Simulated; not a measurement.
# Si2SmFeAg, PBE: a self-consistent calculation at fixed positions

Program: an electronic-structure code (development build), plane waves with its own PAW datasets. The cell is a crystal's, with a point defect. It was generated, and needn't be a real material.

## Input

Lengths are in Å, energies in eV and positions fractional. Keys for the starting density, mixing and convergence are left out.

```yaml
crystal:
  lattice:
    - [-0.005944, 4.091531, -0.020377]
    - [4.06997, -0.005944, -0.01599]
    - [2.052514, 2.068919, -5.21502]
  atoms:
    - { symbol: Si, position: [0.381488, 0.386751, 0.237923] }
    - { symbol: Si, position: [0.616901, 0.622391, 0.752133] }
    - { symbol: Sm, position: [0.994744, 0.00461, 0.995529] }
    - { symbol: Fe, position: [0.758069, 0.246821, 0.495666] }
    - { symbol: Ag, position: [0.250668, 0.749652, 0.504743] }
kpoints:
  mp_grid: { grid: [5, 5, 4], shift: [0.0, 0.5, 0.5] }
magnetization:
  spin_polarized: false
scf:
  occupations: { method: cold, width: 0.0105 }
  lower_state_search: "off"
hamiltonian:
  pseudopotentials: { kind: paw }
  xc: pbe
basis:
  ecutwfc: 420
```

## Result

- Free energy: -21583.9984 eV per cell, -4316.7997 eV per atom (its zero depends on the PAW datasets)
- Energy extrapolated to zero smearing: -21583.9985 eV per cell
- Valence electrons: 59
- k-points at the start of the run: 50
- Spin: not polarised

Electrons near each atom are the smooth valence density's integral over a sphere (radii in Å: Si 1.40, Sm 1.40, Fe 1.40, Ag 1.40). The spheres may overlap, only waves up to 11 Å⁻¹ are summed, and the values aren't ionic charges.

| Atom | Electrons |
|---|---|
| Si 1 | 3.58 |
| Si 2 | 3.64 |
| Sm 3 | 13.70 |
| Fe 4 | 15.78 |
| Ag 5 | 18.47 |

Long-wave Fourier components of the smooth valence density, as its integral over the cell times exp(-iG·r), in electrons:

| h k l | d, Å | Re | Im |
|---|---|---|---|
| 0 0 1 | 5.197 | -17.7 | 0.47 |
| 1 0 1 | 3.820 | 8.17 | 2.17 |
| 0 1 1 | 3.800 | 6.96 | -1.63 |
| 1 0 0 | 3.794 | 8.44 | -1.29 |
| 0 1 0 | 3.780 | 8.06 | 1.37 |
| 1 -1 0 | 2.890 | -13.3 | 1.47 |
| 1 1 1 | 2.881 | -13.3 | 0.71 |
| 1 0 2 | 2.657 | 7.77 | -0.08 |
| 0 1 2 | 2.648 | 9.94 | 1.09 |
| 1 0 -1 | 2.631 | 7.27 | 0.88 |
| 0 1 -1 | 2.628 | 8.78 | -1.29 |
| 0 0 2 | 2.598 | 27.6 | 0.22 |
| 1 1 2 | 2.533 | 28.3 | 0.00 |
| 1 -1 1 | 2.527 | 28.2 | -0.21 |

This state isn't known to be the ground state.
